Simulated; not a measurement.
# MgRb2H4, a composed functional: a self-consistent calculation at fixed positions

Program: an electronic-structure code (development build), plane waves with its own PAW datasets. The cell is a known structure type with other elements put in, at an estimated volume. It was generated, and needn't be a real material.

## Input

Lengths are in Å, energies in eV and positions fractional. Keys for the starting density, mixing and convergence are left out.

```yaml
crystal:
  lattice:
    - [0.0, 4.211649, 0.0]
    - [4.211649, 0.0, 0.0]
    - [2.105825, 2.105825, -7.091643]
  atoms:
    - { symbol: Mg, position: [0.0, 0.0, 0.0] }
    - { symbol: Rb, position: [0.3513, 0.3513, 0.2974] }
    - { symbol: Rb, position: [0.6487, 0.6487, 0.7026] }
    - { symbol: H, position: [0.1472, 0.1472, 0.7056] }
    - { symbol: H, position: [0.8528, 0.8528, 0.2944] }
    - { symbol: H, position: [0.5, 0.0, 0.0] }
    - { symbol: H, position: [0.0, 0.5, 0.0] }
kpoints:
  mp_grid: { grid: [5, 5, 3], shift: [0.0, 0.0, 0.0] }
magnetization:
  spin_polarized: false
scf:
  occupations: { method: fermi_dirac, width: 0.0202 }
  lower_state_search: "off"
hamiltonian:
  pseudopotentials: { kind: paw }
  xc:
    exchange: { pbe: { weight: 1.0, kappa: 0.652, mu: 0.2386 } }
    correlation: pbesol
basis:
  ecutwfc: 420
```

## Result

- Free energy: -8556.3910 eV per cell, -1222.3416 eV per atom (its zero depends on the PAW datasets)
- Energy extrapolated to zero smearing: -8556.3910 eV per cell
- Valence electrons: 32
- k-points at the start of the run: 24
- Spin: not polarised

Electrons near each atom are the smooth valence density's integral over a sphere (radii in Å: Mg 1.40, Rb 1.40, H 0.66). The spheres may overlap, only waves up to 11 Å⁻¹ are summed, and the values aren't ionic charges.

| Atom | Electrons |
|---|---|
| Mg 1 | 8.87 |
| Rb 2 | 7.47 |
| Rb 3 | 7.47 |
| H 4 | 0.63 |
| H 5 | 0.63 |
| H 6 | 0.64 |
| H 7 | 0.64 |

Long-wave Fourier components of the smooth valence density, as the integral over the cell of the density times exp(-iG·r), in electrons:

| h k l | d, Å | Re | Im |
|---|---|---|---|
| 0 0 1 | 7.092 | 6.22 | 0.00 |
| 0 1 0 | 4.037 | 2.39 | 0.00 |
| 0 1 1 | 4.037 | 2.39 | 0.00 |
| 1 0 0 | 4.037 | 2.39 | 0.00 |
| 1 0 1 | 4.037 | 2.39 | 0.00 |
| 0 0 2 | 3.546 | -0.64 | 0.00 |
| 0 1 2 | 3.145 | 13.9 | 0.00 |
| 0 1 -1 | 3.145 | 13.9 | 0.00 |
| 1 0 2 | 3.145 | 13.9 | 0.00 |
| 1 0 -1 | 3.145 | 13.9 | 0.00 |
| 1 1 1 | 2.978 | 15.4 | 0.00 |
| 1 -1 0 | 2.978 | 15.4 | 0.00 |
| 1 1 0 | 2.746 | 2.66 | 0.00 |
| 1 1 2 | 2.746 | 2.66 | 0.00 |

This state isn't known to be the ground state.
